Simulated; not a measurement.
# K4Pt2S4, PBEsol: a self-consistent calculation at fixed positions

Program: an electronic-structure code (development build), plane waves with its own PAW datasets. The cell is strained, with displaced atoms. It was generated, and needn't be a real material.

## Input

Lengths are in Å, energies in eV and positions fractional. Keys for the starting density, mixing and convergence are left out.

```yaml
crystal:
  lattice:
    - [0.031361, 0.171864, 7.127903]
    - [4.631771, -3.383683, 1.717704]
    - [4.767926, 3.584629, -1.676777]
  atoms:
    - { symbol: K, position: [0.245173, 0.710047, 0.697028] }
    - { symbol: K, position: [0.742628, 0.688222, 0.694594] }
    - { symbol: K, position: [0.244657, 0.333186, 0.309236] }
    - { symbol: K, position: [0.755356, 0.298901, 0.312291] }
    - { symbol: Pt, position: [0.012374, 0.028794, 0.981598] }
    - { symbol: Pt, position: [0.524465, 0.987941, 0.996038] }
    - { symbol: S, position: [0.33867, 0.806217, 0.2002] }
    - { symbol: S, position: [0.871826, 0.75925, 0.218497] }
    - { symbol: S, position: [0.142849, 0.213835, 0.777918] }
    - { symbol: S, position: [0.657552, 0.221006, 0.790944] }
kpoints:
  mp_grid: { grid: [3, 3, 3], shift: [0.0, 0.5, 0.0] }
magnetization:
  spin_polarized: false
scf:
  occupations: { method: fermi_dirac }
  lower_state_search: "off"
hamiltonian:
  pseudopotentials: { kind: paw }
  xc: pbesol
basis:
  ecutwfc: 420
```

## Result

- Free energy: -34379.9638 eV per cell, -3437.9964 eV per atom (its zero depends on the PAW datasets)
- Energy extrapolated to zero smearing: -34379.9628 eV per cell
- Valence electrons: 96
- k-points at the start of the run: 14
- Spin: not polarised

Electrons near each atom are the smooth valence density's integral over a sphere (radii in Å: K 1.40, Pt 1.40, S 1.32). The spheres may overlap, only waves up to 11 Å⁻¹ are summed, and the values aren't ionic charges.

| Atom | Electrons |
|---|---|
| K 1 | 7.87 |
| K 2 | 7.87 |
| K 3 | 7.87 |
| K 4 | 7.86 |
| Pt 5 | 17.47 |
| Pt 6 | 17.16 |
| S 7 | 5.53 |
| S 8 | 5.37 |
| S 9 | 5.68 |
| S 10 | 5.54 |

Long-wave Fourier components of the smooth valence density, as the integral over the cell of the density times exp(-iG·r), in electrons:

| h k l | d, Å | Re | Im |
|---|---|---|---|
| 1 0 0 | 6.482 | 1.74 | 0.84 |
| 0 0 1 | 5.754 | 25.1 | 2.48 |
| 0 1 0 | 5.523 | 23.9 | -1.13 |
| 1 0 -1 | 5.226 | 0.19 | 0.39 |
| 1 1 0 | 5.166 | 0.48 | -3.42 |
| 0 1 1 | 4.697 | 26.0 | 2.22 |
| 1 1 1 | 3.851 | 1.95 | -0.65 |
| 1 1 -1 | 3.837 | -2.48 | -4.31 |
| 1 -1 -1 | 3.757 | -0.42 | 1.46 |
| 1 0 1 | 3.742 | -0.78 | 0.99 |
| 1 -1 0 | 3.635 | -1.48 | 3.61 |
| 0 1 -1 | 3.522 | 34.9 | -3.42 |
| 2 1 0 | 3.338 | 18.9 | -6.32 |
| 2 0 -1 | 3.322 | 17.1 | -5.98 |

This state isn't known to be the ground state.
